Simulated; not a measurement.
# F6CrHg, r2SCAN: a self-consistent calculation at fixed positions

Program: an electronic-structure code (development build), plane waves with its own PAW datasets. The cell matches entry 1525284 of the Crystallography Open Database, at 0.973 times its volume per atom.

## Input

Lengths are in Å, energies in eV and positions fractional. Keys for the starting density, mixing and convergence are left out.

```yaml
crystal:
  lattice:
    - [2.54052265, 1.46677531, 4.71146069]
    - [-2.54052265, 1.46677531, 4.71146069]
    - [0.0, -2.93354072, 4.71146069]
  atoms:
    - { symbol: F, position: [0.2385, 0.6185, 0.9285] }
    - { symbol: F, position: [0.9285, 0.2385, 0.6185] }
    - { symbol: F, position: [0.6185, 0.9285, 0.2385] }
    - { symbol: F, position: [0.7615, 0.3815, 0.0715] }
    - { symbol: F, position: [0.0715, 0.7615, 0.3815] }
    - { symbol: F, position: [0.3815, 0.0715, 0.7615] }
    - { symbol: Cr, position: [0.0, 0.0, 0.0], spin: 3.0 }
    - { symbol: Hg, position: [0.5, 0.5, 0.5] }
kpoints:
  mp_grid: { grid: [4, 4, 4], shift: [0.0, 0.0, 0.0] }
magnetization:
  spin_polarized: true
scf:
  occupations: { method: fermi_dirac }
hamiltonian:
  pseudopotentials: { kind: paw }
  xc: r2scan
basis:
  ecutwfc: 500
```

## Result

- Free energy: -22069.8013 eV per cell, -2758.7252 eV per atom (its zero depends on the PAW datasets)
- Energy extrapolated to zero smearing: -22069.7705 eV per cell
- Valence electrons: 76
- k-points at the start of the run: 36 (the crystal's symmetry wasn't imposed)
- Spin: collinear
- Total spin moment of the cell: about 2.0 μB

Electrons near each atom are the smooth valence density's integral over a sphere (radii in Å: F 0.96, Cr 1.40, Hg 1.40). The spheres may overlap, only waves up to 11 Å⁻¹ are summed, and the values aren't ionic charges. The spin moments are the program's own, from other spheres that don't overlap.

| Atom | Electrons | Spin moment, μB |
|---|---|---|
| F 1 | 6.73 | -0.01 |
| F 2 | 6.73 | -0.01 |
| F 3 | 6.73 | -0.01 |
| F 4 | 6.73 | -0.01 |
| F 5 | 6.73 | -0.01 |
| F 6 | 6.73 | -0.01 |
| Cr 7 | 14.55 | 1.75 |
| Hg 8 | 18.44 | -0.03 |

Long-wave Fourier components of the smooth valence density, as its integral over the cell times exp(-iG·r), in electrons:

| h k l | d, Å | Re | Im |
|---|---|---|---|
| 1 1 1 | 4.712 | 3.69 | 0.00 |
| 0 1 0 | 4.201 | -1.58 | 0.00 |
| 1 0 0 | 4.201 | -1.58 | 0.00 |
| 0 0 1 | 4.201 | -1.57 | 0.00 |
| 1 1 0 | 3.735 | 26.5 | 0.00 |
| 0 1 1 | 3.735 | 26.5 | 0.00 |
| 1 0 1 | 3.735 | 26.5 | 0.00 |
| 1 2 1 | 2.755 | 19.6 | 0.00 |
| 2 1 1 | 2.755 | 19.5 | 0.00 |
| 1 1 2 | 2.755 | 19.6 | 0.00 |
| 0 1 -1 | 2.541 | 4.44 | 0.00 |
| 1 0 -1 | 2.541 | 4.46 | 0.00 |
| 1 -1 0 | 2.541 | 4.43 | 0.00 |
| 2 2 1 | 2.378 | -3.97 | 0.00 |

This state isn't known to be the ground state.
